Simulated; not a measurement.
# Sn2Ir2Ge, PBEsol: a self-consistent calculation at fixed positions

Program: an electronic-structure code (development build), plane waves with its own PAW datasets. The cell is a crystal's, with a point defect. It was generated, and needn't be a real material.

## Input

Lengths are in Å, energies in eV and positions fractional. Keys for the starting density, mixing and convergence are left out.

```yaml
crystal:
  lattice:
    - [2.154313, 3.707566, -0.029247]
    - [-2.163397, 3.71281, 0.003693]
    - [-0.045984, -0.020596, 5.974721]
  atoms:
    - { symbol: Sn, position: [0.331315, 0.326563, 0.253749] }
    - { symbol: Sn, position: [0.651976, 0.700901, 0.735518] }
    - { symbol: Ir, position: [0.015789, 0.004586, 0.011782] }
    - { symbol: Ir, position: [0.008146, 0.999104, 0.502783] }
    - { symbol: Ge, position: [0.674802, 0.677807, 0.180096] }
kpoints:
  mp_grid: { grid: [5, 5, 3], shift: [0.5, 0.5, 0.0] }
magnetization:
  spin_polarized: false
scf:
  occupations: { method: fermi_dirac }
  lower_state_search: "off"
hamiltonian:
  pseudopotentials: { kind: paw }
  xc: pbesol
basis:
  ecutwfc: 420
```

## Result

- Free energy: -39748.8086 eV per cell, -7949.7617 eV per atom (its zero depends on the PAW datasets)
- Energy extrapolated to zero smearing: -39748.7462 eV per cell
- Valence electrons: 76
- k-points at the start of the run: 38
- Spin: not polarised

Electrons near each atom are the smooth valence density's integral over a sphere (radii in Å: Sn 1.40, Ir 1.40, Ge 1.40). The spheres may overlap, only waves up to 11 Å⁻¹ are summed, and the values aren't ionic charges.

| Atom | Electrons |
|---|---|
| Sn 1 | 12.57 |
| Sn 2 | 12.25 |
| Ir 3 | 15.98 |
| Ir 4 | 15.87 |
| Ge 5 | 13.36 |

Long-wave Fourier components of the smooth valence density, as its integral over the cell times exp(-iG·r), in electrons:

| h k l | d, Å | Re | Im |
|---|---|---|---|
| 0 0 1 | 5.974 | 3.87 | -12.1 |
| 0 1 0 | 3.736 | 11.8 | 10.0 |
| 1 0 0 | 3.728 | 8.67 | 7.20 |
| 1 1 0 | 3.710 | 6.24 | -10.2 |
| 1 0 -1 | 3.187 | 4.94 | 0.04 |
| 0 1 1 | 3.182 | -9.08 | 7.59 |
| 1 1 -1 | 3.162 | -8.60 | -8.16 |
| 0 1 -1 | 3.154 | 5.92 | -1.81 |
| 1 1 1 | 3.142 | 4.42 | 0.58 |
| 1 0 1 | 3.139 | -7.69 | 5.55 |
| 0 0 2 | 2.987 | -2.39 | -10.4 |
| 1 0 -2 | 2.350 | 17.1 | -7.38 |
| 0 1 2 | 2.344 | 28.8 | -3.59 |
| 1 1 -2 | 2.335 | 31.3 | -0.39 |

This state isn't known to be the ground state.
